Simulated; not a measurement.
# La3Tl3Na3, PBEsol: a self-consistent calculation at fixed positions

Program: an electronic-structure code (development build), plane waves with its own PAW datasets. The cell is a known structure type with other elements put in, then strained and with its atoms displaced. It was generated, and needn't be a real material.

## Input

Lengths are in Å, energies in eV and positions fractional. Keys for the starting density, mixing and convergence are left out.

```yaml
crystal:
  lattice:
    - [4.153417, 7.170753, 0.030018]
    - [-4.174777, 7.183085, 0.01641]
    - [0.008064, 0.015885, 4.901047]
  atoms:
    - { symbol: La, position: [0.402584, 0.59521, 0.02852] }
    - { symbol: La, position: [0.620022, 0.96057, 0.009336] }
    - { symbol: La, position: [0.97484, 0.431829, 0.989454] }
    - { symbol: Tl, position: [0.995717, 0.985019, 0.017969] }
    - { symbol: Na, position: [0.221667, 0.013229, 0.463991] }
    - { symbol: Na, position: [0.996807, 0.77294, 0.525108] }
    - { symbol: Na, position: [0.765121, 0.233376, 0.486805] }
    - { symbol: Tl, position: [0.675197, 0.668516, 0.501423] }
    - { symbol: Tl, position: [0.339393, 0.335314, 0.525619] }
kpoints:
  mp_grid: { grid: [3, 3, 4], shift: [0.0, 0.5, 0.5] }
magnetization:
  spin_polarized: false
scf:
  occupations: { method: fermi_dirac }
  lower_state_search: "off"
hamiltonian:
  pseudopotentials: { kind: paw }
  xc: pbesol
basis:
  ecutwfc: 420
```

## Result

- Free energy: -56799.6381 eV per cell, -6311.0709 eV per atom (its zero depends on the PAW datasets)
- Energy extrapolated to zero smearing: -56799.4815 eV per cell
- Valence electrons: 99
- k-points at the start of the run: 18
- Spin: not polarised

Electrons near each atom are the smooth valence density's integral over a sphere (radii in Å: La 1.40, Tl 1.40, Na 1.40). The spheres may overlap, only waves up to 11 Å⁻¹ are summed, and the values aren't ionic charges.

| Atom | Electrons |
|---|---|
| La 1 | 8.11 |
| La 2 | 8.14 |
| La 3 | 8.12 |
| Tl 4 | 11.40 |
| Na 5 | 8.32 |
| Na 6 | 8.38 |
| Na 7 | 8.34 |
| Tl 8 | 11.40 |
| Tl 9 | 11.31 |

Long-wave Fourier components of the smooth valence density, as its integral over the cell times exp(-iG·r), in electrons:

| h k l | d, Å | Re | Im |
|---|---|---|---|
| 0 1 0 | 7.213 | 3.49 | 4.04 |
| 1 0 0 | 7.194 | 5.78 | 3.52 |
| 1 1 0 | 7.177 | 3.64 | 1.63 |
| 0 0 1 | 4.901 | -11.8 | -1.81 |
| 1 -1 0 | 4.164 | 16.5 | -1.86 |
| 1 2 0 | 4.154 | 13.4 | -2.14 |
| 2 1 0 | 4.143 | 14.1 | -1.20 |
| 1 0 1 | 4.062 | 5.01 | 1.49 |
| 1 1 1 | 4.060 | 1.27 | -3.22 |
| 0 1 1 | 4.054 | 4.69 | 0.46 |
| 0 1 -1 | 4.053 | 4.25 | 6.79 |
| 1 0 -1 | 4.039 | 5.56 | 0.48 |
| 1 1 -1 | 4.035 | 8.23 | 3.64 |
| 0 2 0 | 3.606 | 2.87 | 2.63 |

This state isn't known to be the ground state.
